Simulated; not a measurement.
# Nb2S2C, HSE06: a self-consistent calculation at fixed positions

Program: an electronic-structure code (development build), plane waves with its own PAW datasets. The cell is strained, with displaced atoms. It was generated, and needn't be a real material.

## Input

Lengths are in Å, energies in eV and positions fractional. Keys for the starting density, mixing and convergence are left out.

```yaml
crystal:
  lattice:
    - [3.234988, -0.032453, 0.001336]
    - [-1.645599, 2.919066, 0.120802]
    - [0.003493, 0.366723, 8.795986]
  atoms:
    - { symbol: Nb, position: [0.32078, 0.681322, 0.129665], spin: 1.0 }
    - { symbol: Nb, position: [0.68951, 0.291276, 0.842807], spin: 1.0 }
    - { symbol: S, position: [0.375129, 0.733099, 0.668383] }
    - { symbol: S, position: [0.610115, 0.258226, 0.331865] }
    - { symbol: C, position: [0.990768, 0.932664, 0.993774] }
kpoints:
  mp_grid: { grid: [4, 4, 1], shift: [0, 0, 0] }
magnetization:
  spin_polarized: true
scf:
  occupations: { method: fermi_dirac, width: 0.0136 }
hamiltonian:
  pseudopotentials: { kind: paw }
  xc: hse06
basis:
  ecutwfc: 420
```

## Result

The hybrid ran on the mesh above. Its free energy and density were then corrected to a 6×6×2 mesh, by adding the change that a PBE run showed between the two meshes.

- Free energy: -11168.6034 eV per cell, -2233.7207 eV per atom (its zero depends on the PAW datasets)
- Valence electrons: 42
- k-points at the start of the run: 10
- Spin: collinear
- Total spin moment of the cell: about 0.1 μB

Electrons near each atom are the smooth valence density's integral over a sphere (radii in Å: Nb 1.40, S 1.32, C 1.06). The spheres may overlap, only waves up to 11 Å⁻¹ are summed, and the values aren't ionic charges. The spin moments are the program's own, from other spheres that don't overlap.

| Atom | Electrons | Spin moment, μB |
|---|---|---|
| Nb 1 | 11.48 | 0.02 |
| Nb 2 | 11.50 | 0.03 |
| S 3 | 5.52 | 0.00 |
| S 4 | 5.28 | 0.01 |
| C 5 | 3.98 | 0.00 |

Long-wave Fourier components of the smooth valence density, as its integral over the cell times exp(-iG·r), in electrons:

| h k l | d, Å | Re | Im |
|---|---|---|---|
| 0 0 1 | 8.773 | 13.0 | 1.41 |
| 0 0 2 | 4.386 | -5.25 | -0.44 |
| 0 0 3 | 2.924 | -4.04 | -2.78 |
| 0 1 0 | 2.895 | -2.57 | 0.60 |
| 1 -1 0 | 2.848 | -9.96 | 0.22 |
| 0 1 1 | 2.820 | 4.68 | 2.03 |
| 1 0 0 | 2.800 | -6.16 | 0.12 |
| 1 -1 -1 | 2.740 | -5.34 | 1.66 |
| 1 0 1 | 2.701 | -5.26 | -0.25 |
| 0 1 -1 | 2.683 | -5.30 | 0.91 |
| 1 -1 1 | 2.678 | 1.25 | -0.80 |
| 1 0 -1 | 2.636 | 6.40 | -0.61 |
| 0 1 2 | 2.514 | 15.2 | 3.76 |
| 1 -1 -2 | 2.433 | -4.35 | 0.64 |

This state isn't known to be the ground state.
